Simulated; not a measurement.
# Cu4Se8Y4, r2SCAN: a self-consistent calculation at fixed positions

Program: an electronic-structure code (development build), plane waves with its own PAW datasets. The cell is disordered. It was generated, and needn't be a real material.

## Input

Lengths are in Å, energies in eV and positions fractional. Keys for the starting density, mixing and convergence are left out.

```yaml
crystal:
  lattice:
    - [6.81757, -0.731564, 0.071853]
    - [-0.355286, 7.678716, -0.744338]
    - [1.497768, -1.946785, 7.601992]
  atoms:
    - { symbol: Cu, position: [0.253661, 0.67438, 0.843392] }
    - { symbol: Cu, position: [0.275229, 0.268392, 0.173734] }
    - { symbol: Cu, position: [0.65008, 0.383836, 0.608529] }
    - { symbol: Cu, position: [0.053659, 0.202106, 0.555004] }
    - { symbol: Se, position: [0.55305, 0.056803, 0.160953] }
    - { symbol: Se, position: [0.090039, 0.428257, 0.01141] }
    - { symbol: Se, position: [0.215695, 0.964472, 0.740914] }
    - { symbol: Se, position: [0.856609, 0.566812, 0.878292] }
    - { symbol: "Y", position: [0.612369, 0.770099, 0.568445] }
    - { symbol: "Y", position: [0.454275, 0.663416, 0.154214] }
    - { symbol: "Y", position: [0.070732, 0.588582, 0.497708] }
    - { symbol: "Y", position: [0.993009, 0.842402, 0.223605] }
    - { symbol: Se, position: [0.544182, 0.164781, 0.818833] }
    - { symbol: Se, position: [0.70906, 0.358974, 0.096278] }
    - { symbol: Se, position: [0.846274, 0.04301, 0.88464] }
    - { symbol: Se, position: [0.875471, 0.225424, 0.282707] }
kpoints:
  mp_grid: { grid: [3, 3, 3], shift: [0.0, 0.5, 0.0] }
magnetization:
  spin_polarized: false
scf:
  occupations: { method: fermi_dirac }
  lower_state_search: "off"
hamiltonian:
  pseudopotentials: { kind: paw }
  xc: r2scan
basis:
  ecutwfc: 500
```

## Result

- Free energy: -85786.3372 eV per cell, -5361.6461 eV per atom (its zero depends on the PAW datasets)
- Energy extrapolated to zero smearing: -85786.1409 eV per cell
- Valence electrons: 248
- k-points at the start of the run: 14
- Spin: not polarised

Electrons near each atom are the smooth valence density's integral over a sphere (radii in Å: Cu 1.40, Se 1.40, Y 1.40). The spheres may overlap, only waves up to 11 Å⁻¹ are summed, and the values aren't ionic charges.

| Atom | Electrons |
|---|---|
| Cu 1 | 18.31 |
| Cu 2 | 18.24 |
| Cu 3 | 18.18 |
| Cu 4 | 18.06 |
| Se 5 | 15.09 |
| Se 6 | 15.07 |
| Se 7 | 14.98 |
| Se 8 | 15.08 |
| Y 9 | 8.73 |
| Y 10 | 8.82 |
| Y 11 | 8.80 |
| Y 12 | 8.76 |
| Se 13 | 15.04 |
| Se 14 | 15.17 |
| Se 15 | 15.05 |
| Se 16 | 15.11 |

Long-wave Fourier components of the smooth valence density, as the integral over the cell of the density times exp(-iG·r), in electrons:

| h k l | d, Å | Re | Im |
|---|---|---|---|
| 0 0 1 | 7.378 | 35.3 | 15.1 |
| 0 1 0 | 7.230 | -8.71 | -46.2 |
| 1 0 0 | 6.662 | 16.4 | 7.32 |
| 0 1 -1 | 6.264 | 18.1 | -2.09 |
| 1 0 1 | 5.468 | -3.61 | -1.03 |
| 1 -1 1 | 5.192 | -1.62 | -13.9 |
| 1 -1 0 | 5.117 | -32.5 | -0.90 |
| 1 1 0 | 4.707 | 14.5 | -5.95 |
| 1 0 -1 | 4.548 | -11.1 | -4.54 |
| 0 1 1 | 4.494 | -29.1 | 1.78 |
| 1 1 -1 | 4.119 | -17.5 | 11.4 |
| 1 1 1 | 3.833 | -7.03 | 50.7 |
| 0 1 -2 | 3.818 | -1.32 | -9.28 |
| 0 2 -1 | 3.756 | 3.67 | -35.3 |

This state isn't known to be the ground state.
